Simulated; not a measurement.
# O6YNa2H6, a composed functional: a self-consistent calculation at fixed positions

Program: an electronic-structure code (development build), plane waves with its own PAW datasets. The cell is a known structure type with other elements put in, then strained and with its atoms displaced. It was generated, and needn't be a real material.

## Input

Lengths are in Å, energies in eV and positions fractional. Keys for the starting density, mixing and convergence are left out.

```yaml
crystal:
  lattice:
    - [3.099447, 1.783755, 4.798816]
    - [-2.955401, 1.65707, 4.753885]
    - [-0.03769, -3.314185, 4.730018]
  atoms:
    - { symbol: O, position: [0.595977, 0.857537, 0.289407] }
    - { symbol: O, position: [0.300126, 0.583889, 0.863139] }
    - { symbol: O, position: [0.857777, 0.298909, 0.581628] }
    - { symbol: O, position: [0.421992, 0.138963, 0.711552] }
    - { symbol: O, position: [0.716456, 0.419012, 0.130032] }
    - { symbol: O, position: [0.12427, 0.704561, 0.426035] }
    - { symbol: "Y", position: [0.505938, 0.503396, 0.485201] }
    - { symbol: Na, position: [0.832962, 0.832313, 0.831414] }
    - { symbol: Na, position: [0.153809, 0.184925, 0.153972] }
    - { symbol: H, position: [0.649828, 0.946599, 0.35547] }
    - { symbol: H, position: [0.368248, 0.64303, 0.944958] }
    - { symbol: H, position: [0.947856, 0.374192, 0.622678] }
    - { symbol: H, position: [0.36616, 0.051851, 0.638971] }
    - { symbol: H, position: [0.631834, 0.358014, 0.054189] }
    - { symbol: H, position: [0.053769, 0.635142, 0.361795] }
kpoints:
  mp_grid: { grid: [4, 4, 4], shift: [0.0, 0.5, 0.5] }
magnetization:
  spin_polarized: false
scf:
  occupations: { method: fermi_dirac }
  lower_state_search: "off"
hamiltonian:
  pseudopotentials: { kind: paw }
  xc: { exchange: { slater: 0.58, pbe: 0.42 }, correlation: lda }
basis:
  ecutwfc: 420
```

## Result

- Free energy: -10249.6310 eV per cell, -683.3087 eV per atom (its zero depends on the PAW datasets)
- Energy extrapolated to zero smearing: -10249.5078 eV per cell
- Valence electrons: 71
- k-points at the start of the run: 32
- Spin: not polarised

Electrons near each atom are the smooth valence density's integral over a sphere (radii in Å: O 0.95, Y 1.40, Na 1.40, H 0.66). The spheres may overlap, only waves up to 11 Å⁻¹ are summed, and the values aren't ionic charges.

| Atom | Electrons |
|---|---|
| O 1 | 5.84 |
| O 2 | 5.80 |
| O 3 | 5.82 |
| O 4 | 5.81 |
| O 5 | 5.81 |
| O 6 | 5.83 |
| Y 7 | 9.95 |
| Na 8 | 8.42 |
| Na 9 | 8.40 |
| H 10 | 0.97 |
| H 11 | 0.98 |
| H 12 | 0.98 |
| H 13 | 0.90 |
| H 14 | 0.84 |
| H 15 | 1.04 |

Long-wave Fourier components of the smooth valence density, as its integral over the cell times exp(-iG·r), in electrons:

| h k l | d, Å | Re | Im |
|---|---|---|---|
| 1 0 0 | 4.992 | -5.07 | 1.80 |
| 0 1 0 | 4.790 | -7.21 | 0.04 |
| 1 1 1 | 4.760 | -21.5 | -0.75 |
| 0 0 1 | 4.719 | -5.08 | 0.02 |
| 0 1 1 | 4.205 | 2.92 | 0.24 |
| 1 0 1 | 4.151 | 3.64 | -1.22 |
| 1 1 0 | 4.147 | 2.00 | -0.01 |
| 1 -1 0 | 3.025 | 5.49 | 0.82 |
| 2 1 1 | 2.989 | -4.56 | -1.45 |
| 1 0 -1 | 2.988 | 4.22 | -0.16 |
| 1 2 1 | 2.918 | -4.00 | 0.78 |
| 1 1 2 | 2.888 | -4.31 | -0.25 |
| 0 1 -1 | 2.882 | 5.39 | -1.96 |
| 1 -1 -1 | 2.588 | 6.62 | 1.70 |

This state isn't known to be the ground state.
